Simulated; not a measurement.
# LuLi, PBE: a self-consistent calculation at fixed positions

Program: an electronic-structure code (development build), plane waves with its own PAW datasets. The cell is a known structure type with other elements put in, then strained and with its atoms displaced. It was generated, and needn't be a real material.

## Input

Lengths are in Å, energies in eV and positions fractional. Keys for the starting density, mixing and convergence are left out.

```yaml
crystal:
  lattice:
    - [3.43186, 0.027273, 0.020457]
    - [0.027273, 3.385697, -4.2e-05]
    - [0.020457, -4.2e-05, 3.287698]
  atoms:
    - { symbol: Lu, position: [0.416249, 0.530621, 0.537713] }
    - { symbol: Li, position: [0.943176, 0.890844, 0.933775] }
kpoints:
  mp_grid: { grid: [5, 5, 6], shift: [0.5, 0.0, 0.0] }
magnetization:
  spin_polarized: false
scf:
  occupations: { method: cold, width: 0.0481 }
  lower_state_search: "off"
hamiltonian:
  pseudopotentials: { kind: paw }
  xc: pbe
basis:
  ecutwfc: 420
```

## Result

- Free energy: -14935.7834 eV per cell, -7467.8917 eV per atom (its zero depends on the PAW datasets)
- Energy extrapolated to zero smearing: -14935.7835 eV per cell
- Valence electrons: 28
- k-points at the start of the run: 76
- Spin: not polarised

Electrons near each atom are the smooth valence density's integral over a sphere (radii in Å: Lu 1.40, Li 1.40). The spheres may overlap, only waves up to 11 Å⁻¹ are summed, and the values aren't ionic charges.

| Atom | Electrons |
|---|---|
| Lu 1 | 22.96 |
| Li 2 | 3.16 |

Long-wave Fourier components of the smooth valence density, as its integral over the cell times exp(-iG·r), in electrons:

| h k l | d, Å | Re | Im |
|---|---|---|---|
| 1 0 0 | 3.431 | -14.0 | -8.52 |
| 0 1 0 | 3.385 | -16.4 | 4.75 |
| 0 0 1 | 3.288 | -15.7 | 5.00 |
| 1 1 0 | 2.429 | 14.9 | 6.26 |
| 1 -1 0 | 2.391 | 12.6 | 9.20 |
| 1 0 1 | 2.388 | 15.2 | 5.29 |
| 1 0 -1 | 2.360 | 12.1 | 10.0 |
| 0 1 -1 | 2.359 | 16.1 | 1.07 |
| 0 1 1 | 2.358 | 14.0 | -4.65 |
| 1 1 1 | 1.962 | -12.2 | 0.22 |
| 1 1 -1 | 1.946 | -9.16 | -5.80 |
| 1 -1 1 | 1.942 | -9.42 | -5.54 |
| 1 -1 -1 | 1.926 | -5.95 | -10.9 |
| 2 0 0 | 1.716 | 6.23 | 10.0 |

This state isn't known to be the ground state.
